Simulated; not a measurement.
# NbKC3, r2SCAN: a self-consistent calculation at fixed positions

Program: an electronic-structure code (development build), plane waves with its own PAW datasets. The cell is a known structure type with other elements put in, at an estimated volume. It was generated, and needn't be a real material.

## Input

Lengths are in Å, energies in eV and positions fractional. Keys for the starting density, mixing and convergence are left out.

```yaml
crystal:
  lattice:
    - [-2.80731922, 0.0, 2.81865287]
    - [0.0, -3.91359074, 0.0]
    - [2.80731922, 0.0, 2.81865287]
  atoms:
    - { symbol: Nb, position: [0.0, 0.0, 0.0] }
    - { symbol: K, position: [0.517, 0.5, 0.517] }
    - { symbol: C, position: [0.021, 0.5, 0.021] }
    - { symbol: C, position: [0.031, 0.0, 0.539] }
    - { symbol: C, position: [0.539, 0.0, 0.031] }
kpoints:
  mp_grid: { grid: [5, 5, 5], shift: [0.5, 0.5, 0.5] }
magnetization:
  spin_polarized: false
scf:
  occupations: { method: fermi_dirac }
  lower_state_search: "off"
hamiltonian:
  pseudopotentials: { kind: paw }
  xc: r2scan
basis:
  ecutwfc: 500
```

## Result

- Free energy: -6850.9931 eV per cell, -1370.1986 eV per atom (its zero depends on the PAW datasets)
- Energy extrapolated to zero smearing: -6850.9133 eV per cell
- Valence electrons: 34
- k-points at the start of the run: 27
- Spin: not polarised

Electrons near each atom are the smooth valence density's integral over a sphere (radii in Å: Nb 1.40, K 1.40, C 1.06). The spheres may overlap, only waves up to 11 Å⁻¹ are summed, and the values aren't ionic charges.

| Atom | Electrons |
|---|---|
| Nb 1 | 12.97 |
| K 2 | 8.07 |
| C 3 | 3.72 |
| C 4 | 3.76 |
| C 5 | 3.76 |

Long-wave Fourier components of the smooth valence density, as its integral over the cell times exp(-iG·r), in electrons:

| h k l | d, Å | Re | Im |
|---|---|---|---|
| 0 0 1 | 3.978 | 5.46 | 0.47 |
| 1 0 0 | 3.978 | 5.46 | 0.47 |
| 0 1 0 | 3.914 | 5.38 | 0.00 |
| 1 0 1 | 2.819 | 9.23 | 0.34 |
| 1 0 -1 | 2.807 | 8.95 | 0.00 |
| 0 1 1 | 2.790 | 8.92 | -0.08 |
| 0 1 -1 | 2.790 | 8.92 | 0.08 |
| 1 1 0 | 2.790 | 8.92 | -0.08 |
| 1 -1 0 | 2.790 | 8.92 | -0.08 |
| 1 1 1 | 2.287 | -3.12 | 2.56 |
| 1 -1 1 | 2.287 | -3.12 | 2.56 |
| 1 1 -1 | 2.281 | -3.56 | 0.00 |
| 1 -1 -1 | 2.281 | -3.56 | 0.00 |
| 0 0 2 | 1.989 | 9.71 | -1.99 |

This state isn't known to be the ground state.
